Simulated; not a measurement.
# Bi4Te6S, PBE with spin-orbit coupling: a self-consistent calculation at fixed positions

Program: an electronic-structure code (development build), plane waves with its own PAW datasets. The cell is a crystal's, with a point defect. It was generated, and needn't be a real material.

## Input

Lengths are in Å, energies in eV and positions fractional. Keys for the starting density, mixing and convergence are left out.

```yaml
crystal:
  lattice:
    - [0.045593, 6.558389, -0.03914]
    - [3.452217, -3.290728, 6.073147]
    - [5.58886, 0.07212, -5.987223]
  atoms:
    - { symbol: Bi, position: [0.444515, 0.171104, 0.15508] }
    - { symbol: Bi, position: [0.7085, 0.170343, 0.639557] }
    - { symbol: Bi, position: [0.8404, 0.998281, 0.99363] }
    - { symbol: Bi, position: [0.161262, 0.004313, 0.515103] }
    - { symbol: Te, position: [0.06548, 0.436927, 0.462507] }
    - { symbol: Te, position: [0.363241, 0.43827, 0.978056] }
    - { symbol: Te, position: [0.523722, 0.771024, 0.310317] }
    - { symbol: Te, position: [0.247327, 0.770981, 0.799286] }
    - { symbol: Te, position: [0.936972, 0.579775, 0.10015] }
    - { symbol: Te, position: [0.633723, 0.584382, 0.577752] }
    - { symbol: S, position: [0.150838, 0.0807, 0.852546] }
kpoints:
  mp_grid: { grid: [3, 3, 3], shift: [0.0, 0.5, 0.0] }
magnetization:
  noncollinear: true
  spin_orbit: true
scf:
  occupations: { method: fermi_dirac }
hamiltonian:
  pseudopotentials: { kind: paw_fr }
  xc: pbe
total_charge: 1
basis:
  ecutwfc: 420
```

## Result

- Free energy: -92556.6226 eV per cell, -8414.2384 eV per atom (its zero depends on the PAW datasets)
- Energy extrapolated to zero smearing: -92556.4761 eV per cell
- Valence electrons: 161
- k-points at the start of the run: 14
- Spin: spinor wavefunctions, with every site's spin moment under 0.01 μB

Electrons near each atom are the smooth valence density's integral over a sphere (radii in Å: Bi 1.40, Te 1.40, S 1.32). The spheres may overlap, only waves up to 11 Å⁻¹ are summed, and the values aren't ionic charges.

| Atom | Electrons |
|---|---|
| Bi 1 | 12.71 |
| Bi 2 | 12.71 |
| Bi 3 | 12.90 |
| Bi 4 | 12.70 |
| Te 5 | 13.88 |
| Te 6 | 14.01 |
| Te 7 | 13.92 |
| Te 8 | 13.92 |
| Te 9 | 13.85 |
| Te 10 | 13.85 |
| S 11 | 5.63 |

Long-wave Fourier components of the smooth valence density, as its integral over the cell times exp(-iG·r), in electrons:

| h k l | d, Å | Re | Im |
|---|---|---|---|
| 0 0 1 | 7.827 | 0.37 | 2.40 |
| 0 1 0 | 6.671 | -4.46 | 5.85 |
| 0 1 -1 | 6.028 | 1.39 | -9.29 |
| 1 0 0 | 5.890 | -4.94 | -8.07 |
| 1 -1 0 | 5.880 | -1.96 | 1.50 |
| 1 -1 1 | 5.069 | 8.82 | -4.71 |
| 1 0 -1 | 4.987 | -4.37 | -12.3 |
| 0 1 1 | 4.469 | 2.87 | 4.98 |
| 1 0 1 | 4.468 | 3.64 | 0.72 |
| 1 -1 -1 | 4.404 | 5.20 | -1.91 |
| 0 1 -2 | 3.916 | 2.20 | -20.1 |
| 0 0 2 | 3.913 | 26.6 | -14.2 |
| 1 -2 1 | 3.709 | -0.92 | 10.4 |
| 1 1 0 | 3.684 | 1.62 | -1.38 |

This state isn't known to be the ground state.
